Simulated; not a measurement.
# H4Hf, PBEsol with spin-orbit coupling: a self-consistent calculation at fixed positions

Program: an electronic-structure code (development build), plane waves with its own PAW datasets. The cell is a crystal's, with a point defect. It was generated, and needn't be a real material.

## Input

Lengths are in Å, energies in eV and positions fractional. Keys for the starting density, mixing and convergence are left out.

```yaml
crystal:
  lattice:
    - [-3.531409, 0.041665, 4.472232]
    - [1.78025, -1.746582, 2.231102]
    - [1.754826, 1.737399, 2.244054]
  atoms:
    - { symbol: H, position: [0.096955, 0.634746, 0.597024] }
    - { symbol: H, position: [0.600022, 0.120114, 0.137086] }
    - { symbol: H, position: [0.374154, 0.853935, 0.851248] }
    - { symbol: H, position: [0.887768, 0.372324, 0.404749] }
    - { symbol: Hf, position: [0.027771, 0.063221, 0.99876] }
kpoints:
  mp_grid: { grid: [3, 6, 6], shift: [0.0, 0.5, 0.0] }
magnetization:
  noncollinear: true
  spin_orbit: true
scf:
  occupations: { method: fermi_dirac, width: 0.1341 }
hamiltonian:
  pseudopotentials: { kind: paw_fr }
  xc: pbesol
basis:
  ecutwfc: 420
```

## Result

- Free energy: -15677.0669 eV per cell, -3135.4134 eV per atom (its zero depends on the PAW datasets)
- Energy extrapolated to zero smearing: -15677.0299 eV per cell
- Valence electrons: 30
- k-points at the start of the run: 54
- Spin: spinor wavefunctions, with every site's spin moment under 0.01 μB

Electrons near each atom are the smooth valence density's integral over a sphere (radii in Å: H 0.66, Hf 1.40). The spheres may overlap, only waves up to 11 Å⁻¹ are summed, and the values aren't ionic charges.

| Atom | Electrons |
|---|---|
| H 1 | 0.74 |
| H 2 | 0.48 |
| H 3 | 0.56 |
| H 4 | 0.67 |
| Hf 5 | 23.96 |

Long-wave Fourier components of the smooth valence density, as its integral over the cell times exp(-iG·r), in electrons:

| h k l | d, Å | Re | Im |
|---|---|---|---|
| 1 0 0 | 5.543 | 22.2 | -3.95 |
| 0 1 0 | 2.959 | 15.7 | -6.49 |
| 0 0 1 | 2.941 | 16.7 | 0.22 |
| 0 1 1 | 2.774 | 15.2 | -6.17 |
| 2 0 0 | 2.771 | 16.0 | -5.57 |
| 1 0 1 | 2.758 | 15.8 | -2.74 |
| 1 1 1 | 2.749 | 14.1 | -8.60 |
| 1 1 0 | 2.739 | 13.6 | -8.82 |
| 1 -1 0 | 2.499 | 12.5 | 3.32 |
| 1 0 -1 | 2.463 | 12.5 | -2.81 |
| 1 -1 -1 | 2.278 | 13.7 | 3.10 |
| 2 1 1 | 2.237 | 8.31 | -9.65 |
| 2 0 1 | 2.170 | 12.2 | -4.53 |
| 2 1 0 | 2.144 | 9.58 | -9.03 |

This state isn't known to be the ground state.
